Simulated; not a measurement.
# Rb3Cl6Sc, r2SCAN: a self-consistent calculation at fixed positions

Program: an electronic-structure code (development build), plane waves with its own PAW datasets. The cell is a known structure type with other elements put in, at an estimated volume, with no exact symmetry. It was generated, and needn't be a real material.

## Input

Lengths are in Å, energies in eV and positions fractional. Keys for the starting density, mixing and convergence are left out.

```yaml
crystal:
  lattice:
    - [0.10438879, 5.39895245, 5.2712228]
    - [5.32772416, 0.13397742, 5.24163317]
    - [5.38028459, 5.42192426, 0.08141698]
  atoms:
    - { symbol: Rb, position: [0.232111, 0.253005, 0.269532] }
    - { symbol: Rb, position: [0.741239, 0.746121, 0.753123] }
    - { symbol: Rb, position: [0.492261, 0.487488, 0.516321] }
    - { symbol: Cl, position: [0.220852, 0.777198, 0.774562] }
    - { symbol: Cl, position: [0.775059, 0.21664, 0.756538] }
    - { symbol: Cl, position: [0.76801, 0.215944, 0.23413] }
    - { symbol: Cl, position: [0.215208, 0.776671, 0.231489] }
    - { symbol: Cl, position: [0.757063, 0.781621, 0.242744] }
    - { symbol: Cl, position: [0.2454, 0.204659, 0.774386] }
    - { symbol: Sc, position: [0.973803, 0.992248, 0.017849] }
kpoints:
  mp_grid: { grid: [3, 3, 3], shift: [0.0, 0.0, 0.0] }
magnetization:
  spin_polarized: false
scf:
  occupations: { method: fermi_dirac }
  lower_state_search: "off"
hamiltonian:
  pseudopotentials: { kind: paw }
  xc: r2scan
basis:
  ecutwfc: 500
```

## Result

- Free energy: -18498.1686 eV per cell, -1849.8169 eV per atom (its zero depends on the PAW datasets)
- Energy extrapolated to zero smearing: -18498.1686 eV per cell
- Valence electrons: 80
- k-points at the start of the run: 14
- Spin: not polarised

Electrons near each atom are the smooth valence density's integral over a sphere (radii in Å: Rb 1.40, Cl 1.28, Sc 1.40). The spheres may overlap, only waves up to 11 Å⁻¹ are summed, and the values aren't ionic charges.

| Atom | Electrons |
|---|---|
| Rb 1 | 7.43 |
| Rb 2 | 7.43 |
| Rb 3 | 7.59 |
| Cl 4 | 6.29 |
| Cl 5 | 6.29 |
| Cl 6 | 6.31 |
| Cl 7 | 6.28 |
| Cl 8 | 6.35 |
| Cl 9 | 6.29 |
| Sc 10 | 9.86 |

Long-wave Fourier components of the smooth valence density, as its integral over the cell times exp(-iG·r), in electrons:

| h k l | d, Å | Re | Im |
|---|---|---|---|
| 1 1 1 | 6.226 | 7.76 | 0.80 |
| 0 0 1 | 6.099 | 4.90 | -0.22 |
| 1 0 0 | 6.066 | 6.74 | 1.19 |
| 0 1 0 | 6.021 | 9.12 | 0.08 |
| 1 0 1 | 5.341 | 14.0 | -1.46 |
| 0 1 1 | 5.300 | 14.1 | 0.82 |
| 1 1 0 | 5.215 | 13.7 | 2.39 |
| 1 1 2 | 3.818 | 14.6 | -2.97 |
| 2 1 1 | 3.771 | 14.2 | 3.14 |
| 1 2 1 | 3.735 | 15.1 | 2.19 |
| 1 -1 0 | 3.708 | 14.7 | 0.88 |
| 1 0 -1 | 3.700 | 13.7 | 3.38 |
| 0 1 -1 | 3.693 | 14.4 | 2.65 |
| 2 1 2 | 3.259 | 0.77 | 0.67 |

This state isn't known to be the ground state.
